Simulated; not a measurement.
# ThAs, revPBE: a self-consistent calculation at fixed positions

Program: an electronic-structure code (development build), plane waves with its own PAW datasets. The cell is strained, with displaced atoms. It was generated, and needn't be a real material.

## Input

Lengths are in Å, energies in eV and positions fractional. Keys for the starting density, mixing and convergence are left out.

```yaml
crystal:
  lattice:
    - [0.023314, 3.085836, 3.116282]
    - [3.045141, 0.027215, 3.112381]
    - [2.997059, 3.033854, 0.075297]
  atoms:
    - { symbol: Th, position: [0.00703, 0.986752, 0.006906] }
    - { symbol: As, position: [0.499396, 0.502357, 0.506514] }
kpoints:
  mp_grid: { grid: [5, 5, 5], shift: [0.0, 0.5, 0.5] }
magnetization:
  spin_polarized: false
scf:
  occupations: { method: fermi_dirac }
  lower_state_search: "off"
hamiltonian:
  pseudopotentials: { kind: paw }
  xc: revpbe
basis:
  ecutwfc: 420
```

## Result

- Free energy: -18109.6573 eV per cell, -9054.8286 eV per atom (its zero depends on the PAW datasets)
- Energy extrapolated to zero smearing: -18109.6293 eV per cell
- Valence electrons: 27
- k-points at the start of the run: 63
- Spin: not polarised

Electrons near each atom are the smooth valence density's integral over a sphere (radii in Å: Th 1.40, As 1.40). The spheres may overlap, only waves up to 11 Å⁻¹ are summed, and the values aren't ionic charges.

| Atom | Electrons |
|---|---|
| Th 1 | 8.49 |
| As 2 | 14.26 |

Long-wave Fourier components of the smooth valence density, as its integral over the cell times exp(-iG·r), in electrons:

| h k l | d, Å | Re | Im |
|---|---|---|---|
| 1 1 1 | 3.562 | -6.07 | 0.56 |
| 1 0 0 | 3.526 | -6.11 | -0.27 |
| 0 1 0 | 3.521 | -6.12 | 0.59 |
| 0 0 1 | 3.447 | -6.13 | 0.24 |
| 1 1 0 | 3.075 | 14.2 | 0.04 |
| 1 0 1 | 3.045 | 14.0 | -0.72 |
| 0 1 1 | 3.009 | 13.9 | -0.41 |
| 2 1 1 | 2.193 | 9.40 | -0.45 |
| 1 2 1 | 2.176 | 9.27 | -0.40 |
| 1 -1 0 | 2.150 | 9.10 | -0.04 |
| 0 1 -1 | 2.136 | 9.05 | 0.38 |
| 1 1 2 | 2.131 | 8.97 | -0.77 |
| 1 0 -1 | 2.126 | 8.97 | 0.34 |
| 2 2 1 | 1.873 | -5.84 | 0.44 |

This state isn't known to be the ground state.
